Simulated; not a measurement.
# O4Na2Cu2, PBE: a self-consistent calculation at fixed positions

Program: an electronic-structure code (development build), plane waves with its own PAW datasets. The cell matches entry 1527508 of the Crystallography Open Database, at 0.992 times its volume per atom.

## Input

Lengths are in Å, energies in eV and positions fractional. Keys for the starting density, mixing and convergence are left out.

```yaml
crystal:
  lattice:
    - [1.36873765, -0.03347749, 3.16809532]
    - [-4.11099971, 5.23166288, 0.0]
    - [4.11211662, 0.03347749, -3.16809532]
  atoms:
    - { symbol: O, position: [0.3625, 0.23, 0.4425], spin: 0.0 }
    - { symbol: O, position: [0.8625, 0.23, 0.9425], spin: 0.0 }
    - { symbol: O, position: [0.1375, 0.77, 0.0575], spin: 0.0 }
    - { symbol: O, position: [0.6375, 0.77, 0.5575], spin: 0.0 }
    - { symbol: Na, position: [0.0, 0.5, 0.5], spin: 0.0 }
    - { symbol: Na, position: [0.5, 0.5, 0.0], spin: 0.0 }
    - { symbol: Cu, position: [0.0, 0.0, 0.0], spin: 1.0 }
    - { symbol: Cu, position: [0.5, 0.0, 0.5], spin: -1.0 }
kpoints:
  mp_grid: { grid: [6, 4, 5], shift: [0.5, 0.0, 0.0] }
magnetization:
  spin_polarized: true
scf:
  occupations: { method: fermi_dirac }
hamiltonian:
  pseudopotentials: { kind: paw }
  xc: pbe
total_charge: 2
basis:
  ecutwfc: 420
```

## Result

- Free energy: -18503.5514 eV per cell, -2312.9439 eV per atom (its zero depends on the PAW datasets)
- Energy extrapolated to zero smearing: -18503.4997 eV per cell
- Valence electrons: 78
- k-points at the start of the run: 60
- Spin: collinear
- Total spin moment of the cell: about -2.0 μB

Electrons near each atom are the smooth valence density's integral over a sphere (radii in Å: O 0.95, Na 1.40, Cu 1.40). The spheres may overlap, only waves up to 11 Å⁻¹ are summed, and the values aren't ionic charges. The spin moments are the program's own, from other spheres that don't overlap.

| Atom | Electrons | Spin moment, μB |
|---|---|---|
| O 1 | 5.46 | -0.30 |
| O 2 | 5.46 | -0.30 |
| O 3 | 5.46 | -0.30 |
| O 4 | 5.46 | -0.30 |
| Na 5 | 8.35 | 0.00 |
| Na 6 | 8.35 | 0.00 |
| Cu 7 | 19.51 | -0.27 |
| Cu 8 | 19.51 | -0.27 |

Long-wave Fourier components of the smooth valence density, as its integral over the cell times exp(-iG·r), in electrons:

| h k l | d, Å | Re | Im |
|---|---|---|---|
| 0 1 0 | 5.231 | 20.8 | 0.00 |
| 1 0 -1 | 3.168 | 31.5 | 0.00 |
| 1 -1 -1 | 2.723 | 34.1 | 0.00 |
| 1 1 -1 | 2.697 | 49.4 | 0.00 |
| 0 2 0 | 2.616 | 24.1 | 0.00 |
| 0 1 -2 | 2.448 | 5.28 | 0.00 |
| 1 -2 1 | 2.448 | 5.28 | 0.00 |
| 0 2 -2 | 2.444 | 24.7 | 0.00 |
| 1 -1 1 | 2.443 | 24.7 | 0.00 |
| 0 0 2 | 2.044 | 42.9 | 0.00 |
| 1 -3 1 | 2.044 | 42.9 | 0.00 |
| 0 3 -2 | 2.036 | 16.1 | 0.00 |
| 1 0 1 | 2.036 | 16.1 | 0.00 |
| 1 -2 -1 | 2.028 | 0.50 | 0.00 |

This state isn't known to be the ground state.
